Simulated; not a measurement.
# Te4K4Na4, a composed functional: a self-consistent calculation at fixed positions

Program: an electronic-structure code (development build), plane waves with its own PAW datasets. The cell is strained, with displaced atoms. It was generated, and needn't be a real material.

## Input

Lengths are in Å, energies in eV and positions fractional. Keys for the starting density, mixing and convergence are left out.

```yaml
crystal:
  lattice:
    - [8.470969, 0.081622, -0.143061]
    - [0.049178, 5.01922, 0.069904]
    - [-0.155552, 0.126151, 8.971826]
  atoms:
    - { symbol: Te, position: [0.28701, 0.224302, 0.913795] }
    - { symbol: Te, position: [0.223767, 0.783531, 0.41072] }
    - { symbol: Te, position: [0.782214, 0.21874, 0.594825] }
    - { symbol: Te, position: [0.711549, 0.773137, 0.106041] }
    - { symbol: K, position: [0.019171, 0.208539, 0.182984] }
    - { symbol: K, position: [0.465436, 0.746942, 0.677719] }
    - { symbol: K, position: [0.542163, 0.275309, 0.323848] }
    - { symbol: K, position: [0.013084, 0.792273, 0.819144] }
    - { symbol: Na, position: [0.175101, 0.263348, 0.578732] }
    - { symbol: Na, position: [0.352936, 0.727821, 0.070749] }
    - { symbol: Na, position: [0.661391, 0.28138, 0.928921] }
    - { symbol: Na, position: [0.860121, 0.704565, 0.43602] }
kpoints:
  mp_grid: { grid: [2, 4, 2], shift: [0.0, 0.0, 0.5] }
magnetization:
  spin_polarized: false
scf:
  occupations: { method: fermi_dirac }
  lower_state_search: "off"
hamiltonian:
  pseudopotentials: { kind: paw }
  xc: { exchange: { rpbe: 0.34, b88: 0.66 }, correlation: lda }
basis:
  ecutwfc: 420
```

## Result

- Free energy: -40489.8378 eV per cell, -3374.1531 eV per atom (its zero depends on the PAW datasets)
- Energy extrapolated to zero smearing: -40489.8378 eV per cell
- Valence electrons: 136
- k-points at the start of the run: 8
- Spin: not polarised

Electrons near each atom are the smooth valence density's integral over a sphere (radii in Å: Te 1.40, K 1.40, Na 1.40). The spheres may overlap, only waves up to 11 Å⁻¹ are summed, and the values aren't ionic charges.

| Atom | Electrons |
|---|---|
| Te 1 | 14.30 |
| Te 2 | 14.29 |
| Te 3 | 14.28 |
| Te 4 | 14.27 |
| K 5 | 7.86 |
| K 6 | 7.87 |
| K 7 | 7.88 |
| K 8 | 7.86 |
| Na 9 | 8.31 |
| Na 10 | 8.33 |
| Na 11 | 8.29 |
| Na 12 | 8.32 |

Long-wave Fourier components of the smooth valence density, as the integral over the cell of the density times exp(-iG·r), in electrons:

| h k l | d, Å | Re | Im |
|---|---|---|---|
| 0 0 1 | 8.965 | -0.92 | -0.40 |
| 1 0 0 | 8.466 | -1.52 | -1.94 |
| 1 0 -1 | 6.264 | -16.9 | -1.11 |
| 1 0 1 | 6.051 | -9.96 | 0.17 |
| 0 1 0 | 5.017 | 6.34 | -0.14 |
| 0 0 2 | 4.483 | 21.1 | -2.11 |
| 0 1 1 | 4.432 | 18.0 | 0.14 |
| 1 1 0 | 4.355 | 7.14 | -2.56 |
| 0 1 -1 | 4.326 | -15.7 | -2.00 |
| 1 -1 0 | 4.278 | 1.41 | -2.35 |
| 2 0 0 | 4.233 | -31.6 | -0.70 |
| 1 0 -2 | 4.019 | -22.3 | -3.23 |
| 1 1 1 | 3.928 | -17.1 | 0.56 |
| 1 -1 -1 | 3.925 | 19.2 | 3.42 |

This state isn't known to be the ground state.
